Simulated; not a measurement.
# TiSe, r2SCAN: a self-consistent calculation at fixed positions

Program: an electronic-structure code (development build), plane waves with its own PAW datasets. The cell is a known structure type with other elements put in, at an estimated volume. It was generated, and needn't be a real material.

## Input

Lengths are in Å, energies in eV and positions fractional. Keys for the starting density, mixing and convergence are left out.

```yaml
crystal:
  lattice:
    - [0.0, 2.77874524, 2.77874524]
    - [2.77874524, 0.0, 2.77874524]
    - [2.77874524, 2.77874524, 0.0]
  atoms:
    - { symbol: Ti, position: [0.0, 0.0, 0.0], spin: 2.0 }
    - { symbol: Se, position: [0.5, 0.5, 0.5] }
kpoints:
  mp_grid: { grid: [6, 6, 6], shift: [0.0, 0.0, 0.0] }
magnetization:
  spin_polarized: true
scf:
  occupations: { method: fermi_dirac, width: 0.0123 }
hamiltonian:
  pseudopotentials: { kind: paw }
  xc: r2scan
basis:
  ecutwfc: 500
```

## Result

- Free energy: -7984.5251 eV per cell, -3992.2625 eV per atom (its zero depends on the PAW datasets)
- Energy extrapolated to zero smearing: -7984.5247 eV per cell
- Valence electrons: 28
- k-points at the start of the run: 112 (the crystal's symmetry wasn't imposed)
- Spin: collinear
- Total spin moment of the cell: about 1.9 μB

Electrons near each atom are the smooth valence density's integral over a sphere (radii in Å: Ti 1.40, Se 1.40). The spheres may overlap, only waves up to 11 Å⁻¹ are summed, and the values aren't ionic charges. The spin moments are the program's own, from other spheres that don't overlap.

| Atom | Electrons | Spin moment, μB |
|---|---|---|
| Ti 1 | 10.61 | 1.58 |
| Se 2 | 15.18 | 0.00 |

Long-wave Fourier components of the smooth valence density, as the integral over the cell of the density times exp(-iG·r), in electrons:

| h k l | d, Å | Re | Im |
|---|---|---|---|
| 1 1 1 | 3.209 | -3.74 | 0.00 |
| 0 0 1 | 3.209 | -3.74 | 0.00 |
| 0 1 0 | 3.209 | -3.71 | 0.00 |
| 1 0 0 | 3.209 | -3.74 | 0.00 |
| 0 1 1 | 2.779 | 17.2 | 0.00 |
| 1 0 1 | 2.779 | 17.2 | 0.00 |
| 1 1 0 | 2.779 | 17.2 | 0.00 |
| 1 1 2 | 1.965 | 12.4 | 0.00 |
| 1 -1 0 | 1.965 | 12.5 | 0.00 |
| 1 2 1 | 1.965 | 12.5 | 0.00 |
| 2 1 1 | 1.965 | 12.4 | 0.00 |
| 0 1 -1 | 1.965 | 12.5 | 0.00 |
| 1 0 -1 | 1.965 | 12.4 | 0.00 |
| 0 2 1 | 1.676 | -2.56 | 0.00 |

This state isn't known to be the ground state.
